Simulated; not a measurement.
# Ag8Na4B, a composed functional: a self-consistent calculation at fixed positions

Program: an electronic-structure code (development build), plane waves with its own PAW datasets. The cell is a crystal's, with a point defect. It was generated, and needn't be a real material.

## Input

Lengths are in Å, energies in eV and positions fractional. Keys for the starting density, mixing and convergence are left out.

```yaml
crystal:
  lattice:
    - [-3.875451, 0.072009, 3.805607]
    - [3.902322, 0.039422, 3.832478]
    - [-0.032587, 7.914935, 0.111432]
  atoms:
    - { symbol: Ag, position: [0.996296, 0.244804, 0.631992] }
    - { symbol: Ag, position: [0.500381, 0.763851, 0.131562] }
    - { symbol: Ag, position: [0.247928, 0.490907, 0.881443] }
    - { symbol: Ag, position: [0.761164, 0.004837, 0.374998] }
    - { symbol: Ag, position: [0.248821, 0.99869, 0.375802] }
    - { symbol: Ag, position: [0.738694, 0.497923, 0.874824] }
    - { symbol: Ag, position: [0.003085, 0.751139, 0.611997] }
    - { symbol: Ag, position: [0.493751, 0.254952, 0.127916] }
    - { symbol: Na, position: [0.994027, 0.988637, 0.998904] }
    - { symbol: Na, position: [0.501749, 0.495906, 0.494853] }
    - { symbol: Na, position: [0.01986, 0.497186, 0.260804] }
    - { symbol: Na, position: [0.498885, 0.992658, 0.74696] }
    - { symbol: B, position: [0.198248, 0.168658, 0.804129] }
kpoints:
  mp_grid: { grid: [4, 4, 3], shift: [0.0, 0.5, 0.5] }
magnetization:
  spin_polarized: false
scf:
  occupations: { method: fermi_dirac }
  lower_state_search: "off"
hamiltonian:
  pseudopotentials: { kind: paw }
  xc:
    exchange: { pbe: { weight: 1.0, kappa: 1.041, mu: 0.2433 } }
    correlation: pbe
basis:
  ecutwfc: 420
```

## Result

- Free energy: -67020.2788 eV per cell, -5155.4061 eV per atom (its zero depends on the PAW datasets)
- Energy extrapolated to zero smearing: -67020.2152 eV per cell
- Valence electrons: 191
- k-points at the start of the run: 24
- Spin: not polarised

Electrons near each atom are the smooth valence density's integral over a sphere (radii in Å: Ag 1.40, Na 1.40, B 1.15). The spheres may overlap, only waves up to 11 Å⁻¹ are summed, and the values aren't ionic charges.

| Atom | Electrons |
|---|---|
| Ag 1 | 18.51 |
| Ag 2 | 18.16 |
| Ag 3 | 18.42 |
| Ag 4 | 18.18 |
| Ag 5 | 18.22 |
| Ag 6 | 18.15 |
| Ag 7 | 18.17 |
| Ag 8 | 18.18 |
| Na 9 | 8.52 |
| Na 10 | 8.32 |
| Na 11 | 8.33 |
| Na 12 | 8.61 |
| B 13 | 3.34 |

Long-wave Fourier components of the smooth valence density, as its integral over the cell times exp(-iG·r), in electrons:

| h k l | d, Å | Re | Im |
|---|---|---|---|
| 0 0 1 | 7.912 | -0.57 | 0.61 |
| 0 1 0 | 5.468 | 2.83 | -3.05 |
| 1 0 0 | 5.429 | 0.97 | -3.55 |
| 1 0 1 | 4.533 | -30.3 | 27.6 |
| 0 1 1 | 4.529 | -25.3 | -29.7 |
| 0 1 -1 | 4.468 | -31.9 | 25.2 |
| 1 0 -1 | 4.423 | -30.3 | -29.7 |
| 0 0 2 | 3.956 | -0.81 | 2.83 |
| 1 -1 0 | 3.889 | 3.84 | 0.26 |
| 1 1 0 | 3.818 | 0.40 | -0.12 |
| 1 -1 1 | 3.502 | 2.28 | 3.43 |
| 1 -1 -1 | 3.478 | 1.24 | -0.86 |
| 1 1 1 | 3.478 | 1.25 | -0.89 |
| 1 1 -1 | 3.401 | -6.26 | 0.07 |

This state isn't known to be the ground state.
